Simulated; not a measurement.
# SnHgLi2Se4, a composed functional: a self-consistent calculation at fixed positions

Program: an electronic-structure code (development build), plane waves with its own PAW datasets. The cell is a known structure type with other elements put in, then strained and with its atoms displaced. It was generated, and needn't be a real material. It carries a charge of +1 e.

## Input

Lengths are in Å, energies in eV and positions fractional. Keys for the starting density, mixing and convergence are left out.

```yaml
crystal:
  lattice:
    - [-3.65488, 3.750565, 3.217751]
    - [3.760057, -3.858596, 3.465269]
    - [3.647818, 3.851534, -3.343166]
  atoms:
    - { symbol: Sn, position: [0.500234, 0.518553, 0.010263] }
    - { symbol: Hg, position: [0.020868, 0.006906, 0.008771] }
    - { symbol: Li, position: [0.496395, 0.035508, 0.513897] }
    - { symbol: Li, position: [0.994483, 0.509066, 0.467608] }
    - { symbol: Se, position: [0.582175, 0.613846, 0.660361] }
    - { symbol: Se, position: [0.428405, 0.093396, 0.018173] }
    - { symbol: Se, position: [0.918621, 0.911828, 0.340358] }
    - { symbol: Se, position: [0.071364, 0.438581, 0.013418] }
kpoints:
  mp_grid: { grid: [4, 4, 4], shift: [0.5, 0.5, 0.5] }
magnetization:
  spin_polarized: false
scf:
  occupations: { method: fermi_dirac }
  lower_state_search: "off"
hamiltonian:
  pseudopotentials: { kind: paw }
  xc: { exchange: r2scan, correlation: pbesol }
total_charge: 1
basis:
  ecutwfc: 500
```

## Result

- Free energy: -42248.0685 eV per cell, -5281.0086 eV per atom (its zero depends on the PAW datasets)
- Energy extrapolated to zero smearing: -42247.9939 eV per cell
- Valence electrons: 103
- k-points at the start of the run: 32
- Spin: not polarised

Electrons near each atom are the smooth valence density's integral over a sphere (radii in Å: Sn 1.40, Hg 1.40, Li 1.40, Se 1.40). The spheres may overlap, only waves up to 11 Å⁻¹ are summed, and the values aren't ionic charges.

| Atom | Electrons |
|---|---|
| Sn 1 | 12.33 |
| Hg 2 | 18.87 |
| Li 3 | 2.19 |
| Li 4 | 2.21 |
| Se 5 | 15.05 |
| Se 6 | 15.18 |
| Se 7 | 15.15 |
| Se 8 | 15.05 |

Long-wave Fourier components of the smooth valence density, as the integral over the cell of the density times exp(-iG·r), in electrons:

| h k l | d, Å | Re | Im |
|---|---|---|---|
| 1 -1 0 | 5.306 | 34.6 | -0.44 |
| 0 0 1 | 5.301 | 36.4 | -4.67 |
| 0 1 -1 | 5.099 | 6.32 | -2.10 |
| 0 1 0 | 5.040 | 5.56 | 3.68 |
| 1 0 0 | 4.937 | 5.50 | -0.54 |
| 1 0 -1 | 4.882 | 6.76 | -0.58 |
| 1 -1 1 | 3.800 | -2.83 | -1.92 |
| 1 -1 -1 | 3.703 | 3.00 | -2.05 |
| 1 1 -1 | 3.339 | -20.6 | -0.85 |
| 1 -2 1 | 3.072 | 7.57 | -29.8 |
| 1 -2 0 | 3.033 | 11.5 | -39.1 |
| 0 1 -2 | 3.033 | 3.91 | -29.7 |
| 1 0 1 | 2.998 | 3.24 | -33.2 |
| 0 1 1 | 2.995 | 0.65 | -30.9 |

This state isn't known to be the ground state.
